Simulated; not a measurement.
# Li2Te, PBE: a self-consistent calculation at fixed positions

Program: an electronic-structure code (development build), plane waves with its own PAW datasets. The cell matches entry 1010875 of the Crystallography Open Database, at 1.041 times its volume per atom.

## Input

Lengths are in Å, energies in eV and positions fractional. Keys for the starting density, mixing and convergence are left out.

```yaml
crystal:
  lattice:
    - [0.0, 3.295581, 3.295581]
    - [3.295581, 0.0, 3.295581]
    - [3.295581, 3.295581, 0.0]
  atoms:
    - { symbol: Li, position: [0.25, 0.25, 0.25] }
    - { symbol: Li, position: [0.75, 0.75, 0.75] }
    - { symbol: Te, position: [0.0, 0.0, 0.0] }
kpoints:
  mp_grid: { grid: [5, 5, 5], shift: [0.0, 0.0, 0.0] }
magnetization:
  spin_polarized: false
scf:
  occupations: { method: fermi_dirac }
  lower_state_search: "off"
hamiltonian:
  pseudopotentials: { kind: paw }
  xc: pbe
basis:
  ecutwfc: 420
```

## Result

- Free energy: -7392.4604 eV per cell, -2464.1535 eV per atom (its zero depends on the PAW datasets)
- Energy extrapolated to zero smearing: -7392.4604 eV per cell
- Valence electrons: 22
- k-points at the start of the run: 10
- Spin: not polarised

Electrons near each atom are the smooth valence density's integral over a sphere (radii in Å: Li 1.40, Te 1.40). The spheres may overlap, only waves up to 11 Å⁻¹ are summed, and the values aren't ionic charges.

| Atom | Electrons |
|---|---|
| Li 1 | 2.58 |
| Li 2 | 2.58 |
| Te 3 | 14.21 |

Long-wave Fourier components of the smooth valence density, as its integral over the cell times exp(-iG·r), in electrons:

| h k l | d, Å | Re | Im |
|---|---|---|---|
| 0 1 0 | 3.805 | 11.3 | 0.00 |
| 1 0 0 | 3.805 | 11.3 | 0.00 |
| 0 0 1 | 3.805 | 11.3 | 0.00 |
| 1 1 1 | 3.805 | 11.3 | 0.00 |
| 1 1 0 | 3.296 | 6.38 | 0.00 |
| 0 1 1 | 3.296 | 6.38 | 0.00 |
| 1 0 1 | 3.296 | 6.38 | 0.00 |
| 1 -1 0 | 2.330 | 10.4 | 0.00 |
| 0 1 -1 | 2.330 | 10.4 | 0.00 |
| 1 0 -1 | 2.330 | 10.4 | 0.00 |
| 1 2 1 | 2.330 | 10.4 | 0.00 |
| 2 1 1 | 2.330 | 10.4 | 0.00 |
| 1 1 2 | 2.330 | 10.4 | 0.00 |
| 0 2 1 | 1.987 | 5.84 | 0.00 |

This state isn't known to be the ground state.
